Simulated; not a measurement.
# Rh2Fe2, PBE0: a self-consistent calculation at fixed positions

Program: an electronic-structure code (development build), plane waves with its own PAW datasets. The cell is strained, with displaced atoms. It was generated, and needn't be a real material.

## Input

Lengths are in Å, energies in eV and positions fractional. Keys for the starting density, mixing and convergence are left out.

```yaml
crystal:
  lattice:
    - [3.087929, -0.082369, -2.935449]
    - [-0.049541, 2.98599, 0.032829]
    - [3.093808, -0.016712, 2.941328]
  atoms:
    - { symbol: Rh, position: [0.998861, 0.374852, 0.562766], spin: 1.0 }
    - { symbol: Rh, position: [0.434988, 0.532617, 0.931103], spin: 1.0 }
    - { symbol: Fe, position: [0.020649, 0.94466, 0.025309], spin: 4.0 }
    - { symbol: Fe, position: [0.496838, 0.88451, 0.492443], spin: 4.0 }
kpoints:
  mp_grid: { grid: [3, 4, 3], shift: [0, 0, 0] }
magnetization:
  spin_polarized: true
scf:
  occupations: { method: fermi_dirac }
  lower_state_search: full
hamiltonian:
  pseudopotentials: { kind: paw }
  xc: pbe0
basis:
  ecutwfc: 420
```

## Result

The hybrid ran on the mesh above. Its free energy and density were then corrected to a 4×6×4 mesh, by adding the change that a PBE run showed between the two meshes.

- Free energy: -21766.6089 eV per cell, -5441.6522 eV per atom (its zero depends on the PAW datasets)
- Valence electrons: 66
- Spin: collinear
- Total spin moment of the cell: about 8.3 μB

Electrons near each atom are the smooth valence density's integral over a sphere (radii in Å: Rh 1.40, Fe 1.40). The spheres may overlap, only waves up to 11 Å⁻¹ are summed, and the values aren't ionic charges. The spin moments are the program's own, from other spheres that don't overlap.

| Atom | Electrons | Spin moment, μB |
|---|---|---|
| Rh 1 | 16.57 | 0.78 |
| Rh 2 | 16.81 | 0.81 |
| Fe 3 | 15.86 | 3.41 |
| Fe 4 | 15.84 | 3.37 |

Long-wave Fourier components of the smooth valence density, as the integral over the cell of the density times exp(-iG·r), in electrons:

| h k l | d, Å | Re | Im |
|---|---|---|---|
| 0 0 1 | 4.263 | -0.37 | 8.08 |
| 1 0 0 | 4.253 | 1.00 | -7.22 |
| 1 0 1 | 3.090 | 5.04 | -6.58 |
| 0 1 0 | 2.984 | 1.05 | 5.97 |
| 1 0 -1 | 2.938 | 2.12 | -3.87 |
| 1 -1 0 | 2.488 | 2.18 | 13.4 |
| 0 1 -1 | 2.452 | -2.72 | 11.9 |
| 0 1 1 | 2.438 | 2.15 | -3.65 |
| 1 1 0 | 2.400 | 4.79 | -8.94 |
| 1 -1 1 | 2.182 | 21.0 | -11.3 |
| 0 0 2 | 2.132 | 27.1 | -1.55 |
| 2 0 0 | 2.126 | 29.6 | 3.50 |
| 1 -1 -1 | 2.117 | 28.6 | -10.2 |
| 1 1 1 | 2.112 | 27.4 | 13.9 |

This state isn't known to be the ground state. The atoms' spin moments are those before the correction to the finer mesh.
